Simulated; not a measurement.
# SeSi2Ir2, PBEsol with spin-orbit coupling: a self-consistent calculation at fixed positions

Program: an electronic-structure code (development build), plane waves with its own PAW datasets. The cell is a known structure type with other elements put in, then strained and with its atoms displaced. It was generated, and needn't be a real material.

## Input

Lengths are in Å, energies in eV and positions fractional. Keys for the starting density, mixing and convergence are left out.

```yaml
crystal:
  lattice:
    - [1.894091, 3.239763, -0.001514]
    - [-1.885919, 3.235045, -0.025113]
    - [0.04202, -0.027374, 6.656595]
  atoms:
    - { symbol: Se, position: [0.999939, 0.983976, 0.993211] }
    - { symbol: Si, position: [0.331932, 0.320559, 0.620701] }
    - { symbol: Si, position: [0.664518, 0.667865, 0.38779] }
    - { symbol: Ir, position: [0.330421, 0.353575, 0.295127], spin: 1, spin_axis: [0.00631, -0.00411, 0.99997] }
    - { symbol: Ir, position: [0.661809, 0.673361, 0.709746], spin: 1, spin_axis: [0.00631, -0.00411, 0.99997] }
kpoints:
  mp_grid: { grid: [6, 6, 3], shift: [0.0, 0.0, 0.0] }
magnetization:
  noncollinear: true
  spin_orbit: true
scf:
  occupations: { method: fermi_dirac, width: 0.0811 }
hamiltonian:
  pseudopotentials: { kind: paw_fr }
  xc: pbesol
basis:
  ecutwfc: 420
```

## Result

- Free energy: -30327.9273 eV per cell, -6065.5855 eV per atom (its zero depends on the PAW datasets)
- Energy extrapolated to zero smearing: -30327.8968 eV per cell
- Valence electrons: 58
- k-points at the start of the run: 108
- Spin: spinor wavefunctions, with every site's spin moment under 0.01 μB

Electrons near each atom are the smooth valence density's integral over a sphere (radii in Å: Se 1.40, Si 1.40, Ir 1.40). The spheres may overlap, only waves up to 11 Å⁻¹ are summed, and the values aren't ionic charges.

| Atom | Electrons |
|---|---|
| Se 1 | 14.85 |
| Si 2 | 4.76 |
| Si 3 | 4.79 |
| Ir 4 | 16.55 |
| Ir 5 | 16.61 |

Long-wave Fourier components of the smooth valence density, as its integral over the cell times exp(-iG·r), in electrons:

| h k l | d, Å | Re | Im |
|---|---|---|---|
| 0 0 1 | 6.656 | 1.91 | 0.86 |
| 0 0 2 | 3.328 | -6.78 | 1.54 |
| 1 0 0 | 3.268 | -0.87 | -0.27 |
| 0 1 0 | 3.261 | -1.43 | 2.09 |
| 1 1 0 | 3.237 | 0.09 | 1.67 |
| 0 1 -1 | 2.946 | 28.9 | -0.74 |
| 1 0 1 | 2.941 | -0.93 | 0.31 |
| 1 0 -1 | 2.926 | 29.0 | 0.29 |
| 1 1 -1 | 2.921 | -1.65 | 1.41 |
| 0 1 1 | 2.911 | -0.47 | 2.83 |
| 1 1 1 | 2.902 | 29.0 | 0.05 |
| 0 1 -2 | 2.347 | 9.77 | 0.19 |
| 1 0 2 | 2.340 | 21.3 | 0.72 |
| 1 1 -2 | 2.330 | 20.9 | -0.33 |

This state isn't known to be the ground state.
